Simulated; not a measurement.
# Ag8Br8, PBE: a self-consistent calculation at fixed positions

Program: an electronic-structure code (development build), plane waves with its own PAW datasets. The cell is strained, with displaced atoms. It was generated, and needn't be a real material.

## Input

Lengths are in Å, energies in eV and positions fractional. Keys for the starting density, mixing and convergence are left out.

```yaml
crystal:
  lattice:
    - [-5.913007, -0.002882, 0.009357]
    - [-2.967658, 5.899376, 8.883069]
    - [2.964064, 5.908022, -2.967985]
  atoms:
    - { symbol: Ag, position: [0.996031, 0.999073, 0.99198] }
    - { symbol: Ag, position: [0.472562, 0.503567, 0.481855] }
    - { symbol: Ag, position: [0.752719, 0.750645, 0.249307] }
    - { symbol: Ag, position: [0.614959, 0.115681, 0.374726] }
    - { symbol: Ag, position: [0.240312, 0.25213, 0.757772] }
    - { symbol: Ag, position: [0.884672, 0.372442, 0.138379] }
    - { symbol: Ag, position: [0.114311, 0.611316, 0.864842] }
    - { symbol: Ag, position: [0.387762, 0.874603, 0.650228] }
    - { symbol: Br, position: [0.417374, 0.374513, 0.14721] }
    - { symbol: Br, position: [0.239584, 0.755246, 0.226941] }
    - { symbol: Br, position: [0.898879, 0.870585, 0.630474] }
    - { symbol: Br, position: [0.49385, 0.009444, 0.004161] }
    - { symbol: Br, position: [0.105947, 0.115304, 0.370011] }
    - { symbol: Br, position: [0.730575, 0.259415, 0.738786] }
    - { symbol: Br, position: [0.984941, 0.503831, 0.483557] }
    - { symbol: Br, position: [0.62771, 0.611804, 0.884651] }
kpoints:
  mp_grid: { grid: [4, 2, 3], shift: [0.5, 0.5, 0.5] }
magnetization:
  spin_polarized: false
scf:
  occupations: { method: fermi_dirac }
  lower_state_search: "off"
hamiltonian:
  pseudopotentials: { kind: paw }
  xc: pbe
basis:
  ecutwfc: 420
```

## Result

- Free energy: -82994.6667 eV per cell, -5187.1667 eV per atom (its zero depends on the PAW datasets)
- Energy extrapolated to zero smearing: -82994.6662 eV per cell
- Valence electrons: 208
- k-points at the start of the run: 12
- Spin: not polarised

Electrons near each atom are the smooth valence density's integral over a sphere (radii in Å: Ag 1.40, Br 1.40). The spheres may overlap, only waves up to 11 Å⁻¹ are summed, and the values aren't ionic charges.

| Atom | Electrons |
|---|---|
| Ag 1 | 17.83 |
| Ag 2 | 17.84 |
| Ag 3 | 17.81 |
| Ag 4 | 17.83 |
| Ag 5 | 17.80 |
| Ag 6 | 17.84 |
| Ag 7 | 17.81 |
| Ag 8 | 17.80 |
| Br 9 | 6.06 |
| Br 10 | 6.03 |
| Br 11 | 6.04 |
| Br 12 | 6.05 |
| Br 13 | 6.03 |
| Br 14 | 6.03 |
| Br 15 | 6.05 |
| Br 16 | 6.03 |

Long-wave Fourier components of the smooth valence density, as its integral over the cell times exp(-iG·r), in electrons:

| h k l | d, Å | Re | Im |
|---|---|---|---|
| 0 1 0 | 10.582 | -0.71 | -0.26 |
| 0 0 1 | 6.559 | 1.60 | -1.10 |
| 0 1 1 | 5.905 | 0.34 | 2.50 |
| 0 1 -1 | 5.295 | 3.04 | -2.33 |
| 0 2 0 | 5.291 | 5.29 | 0.55 |
| 1 0 -1 | 5.289 | -2.49 | -1.31 |
| 1 1 0 | 5.285 | -3.28 | 2.39 |
| 1 1 -1 | 5.170 | -1.43 | -1.84 |
| 1 0 0 | 5.156 | 1.19 | -0.77 |
| 1 2 0 | 4.392 | -0.81 | -2.49 |
| 1 -1 -1 | 4.388 | 1.44 | -0.70 |
| 0 2 1 | 4.386 | -1.35 | 0.99 |
| 1 2 -1 | 4.191 | 0.33 | -4.14 |
| 1 -1 0 | 4.177 | -0.34 | 2.41 |

This state isn't known to be the ground state.
